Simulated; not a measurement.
# Eu6Si2, r2SCAN: a self-consistent calculation at fixed positions

Program: an electronic-structure code (development build), plane waves with its own PAW datasets. The cell is a known structure type with other elements put in, at an estimated volume. It was generated, and needn't be a real material.

## Input

Lengths are in Å, energies in eV and positions fractional. Keys for the starting density, mixing and convergence are left out.

```yaml
crystal:
  lattice:
    - [5.56492073, 0.0, 0.0]
    - [-2.78246087, 4.81936937, 0.0]
    - [0.0, 0.0, 9.94463452]
  atoms:
    - { symbol: Eu, position: [0.0, 0.0, 0.25] }
    - { symbol: Eu, position: [0.0, 0.0, 0.75] }
    - { symbol: Eu, position: [0.3333, 0.6667, 0.5839] }
    - { symbol: Eu, position: [0.6666, 0.3333, 0.0839] }
    - { symbol: Eu, position: [0.3333, 0.6667, 0.9161] }
    - { symbol: Eu, position: [0.6667, 0.3334, 0.4161] }
    - { symbol: Si, position: [0.3333, 0.6667, 0.25] }
    - { symbol: Si, position: [0.6666, 0.3333, 0.75] }
kpoints:
  mp_grid: { grid: [4, 4, 2], shift: [0.0, 0.0, 0.0] }
magnetization:
  spin_polarized: false
scf:
  occupations: { method: fermi_dirac }
  lower_state_search: standard
hamiltonian:
  pseudopotentials: { kind: paw }
  xc: r2scan
basis:
  ecutwfc: 500
```

## Result

- Free energy: -53915.4915 eV per cell, -6739.4364 eV per atom (its zero depends on the PAW datasets)
- Energy extrapolated to zero smearing: -53915.0220 eV per cell
- Valence electrons: 110
- k-points at the start of the run: 20
- Spin: not polarised

Electrons near each atom are the smooth valence density's integral over a sphere (radii in Å: Eu 1.40, Si 1.40). The spheres may overlap, only waves up to 11 Å⁻¹ are summed, and the values aren't ionic charges.

| Atom | Electrons |
|---|---|
| Eu 1 | 14.70 |
| Eu 2 | 14.70 |
| Eu 3 | 14.73 |
| Eu 4 | 14.73 |
| Eu 5 | 14.73 |
| Eu 6 | 14.73 |
| Si 7 | 3.01 |
| Si 8 | 3.01 |

Long-wave Fourier components of the smooth valence density, as its integral over the cell times exp(-iG·r), in electrons:

| h k l | d, Å | Re | Im |
|---|---|---|---|
| 0 0 2 | 4.972 | -5.52 | 0.00 |
| 0 1 0 | 4.819 | -2.41 | 0.00 |
| 1 -1 0 | 4.819 | -2.45 | -0.01 |
| 1 0 0 | 4.819 | -2.44 | 0.00 |
| 0 1 1 | 4.337 | -17.7 | 0.00 |
| 0 1 -1 | 4.337 | 17.7 | -0.01 |
| 1 -1 1 | 4.337 | -17.7 | -0.01 |
| 1 -1 -1 | 4.337 | 17.7 | 0.01 |
| 1 0 1 | 4.337 | 17.7 | 0.00 |
| 1 0 -1 | 4.337 | -17.7 | -0.01 |
| 0 1 2 | 3.461 | -30.4 | 0.00 |
| 0 1 -2 | 3.461 | -30.3 | 0.01 |
| 1 -1 2 | 3.461 | -30.3 | 0.00 |
| 1 -1 -2 | 3.461 | -30.3 | 0.00 |

This state isn't known to be the ground state.
